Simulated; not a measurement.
# Se2Li2K2, PBE with spin-orbit coupling: a self-consistent calculation at fixed positions

Program: an electronic-structure code (development build), plane waves with its own PAW datasets. The cell is a known structure type with other elements put in, at an estimated volume. It was generated, and needn't be a real material.

## Input

Lengths are in Å, energies in eV and positions fractional. Keys for the starting density, mixing and convergence are left out.

```yaml
crystal:
  lattice:
    - [4.750464, 0.0, 0.0]
    - [0.0, 4.750464, 0.0]
    - [0.0, 0.0, 7.575807]
  atoms:
    - { symbol: Se, position: [0.25, 0.25, 0.2056] }
    - { symbol: Se, position: [0.75, 0.75, 0.7944] }
    - { symbol: Li, position: [0.75, 0.25, 0.0] }
    - { symbol: Li, position: [0.25, 0.75, 0.0] }
    - { symbol: K, position: [0.25, 0.25, 0.67] }
    - { symbol: K, position: [0.75, 0.75, 0.33] }
kpoints:
  mp_grid: { grid: [4, 4, 3], shift: [0.0, 0.0, 0.5] }
magnetization:
  noncollinear: true
  spin_orbit: true
scf:
  occupations: { method: fermi_dirac }
hamiltonian:
  pseudopotentials: { kind: paw_fr }
  xc: pbe
basis:
  ecutwfc: 420
```

## Result

- Free energy: -14430.5549 eV per cell, -2405.0925 eV per atom (its zero depends on the PAW datasets)
- Energy extrapolated to zero smearing: -14430.5549 eV per cell
- Valence electrons: 56
- k-points at the start of the run: 12
- Spin: spinor wavefunctions, with every site's spin moment under 0.01 μB

Electrons near each atom are the smooth valence density's integral over a sphere (radii in Å: Se 1.40, Li 1.40, K 1.40). The spheres may overlap, only waves up to 11 Å⁻¹ are summed, and the values aren't ionic charges.

| Atom | Electrons |
|---|---|
| Se 1 | 14.96 |
| Se 2 | 14.96 |
| Li 3 | 2.48 |
| Li 4 | 2.48 |
| K 5 | 7.80 |
| K 6 | 7.80 |

Long-wave Fourier components of the smooth valence density, as the integral over the cell of the density times exp(-iG·r), in electrons:

| h k l | d, Å | Re | Im |
|---|---|---|---|
| 0 0 1 | 7.576 | 6.01 | 0.00 |
| 0 1 1 | 4.025 | -13.9 | 0.00 |
| 0 1 -1 | 4.025 | 13.9 | 0.00 |
| 1 0 1 | 4.025 | -13.9 | 0.00 |
| 1 0 -1 | 4.025 | 13.9 | 0.00 |
| 0 0 2 | 3.788 | -23.7 | 0.00 |
| 1 1 0 | 3.359 | -30.7 | 0.00 |
| 1 -1 0 | 3.359 | 30.7 | 0.00 |
| 1 1 1 | 3.071 | 2.59 | 0.00 |
| 1 1 -1 | 3.071 | 2.59 | 0.00 |
| 1 -1 1 | 3.071 | -2.59 | 0.00 |
| 1 -1 -1 | 3.071 | -2.59 | 0.00 |
| 0 1 2 | 2.962 | -19.9 | 0.00 |
| 0 1 -2 | 2.962 | 19.9 | 0.00 |

This state isn't known to be the ground state.
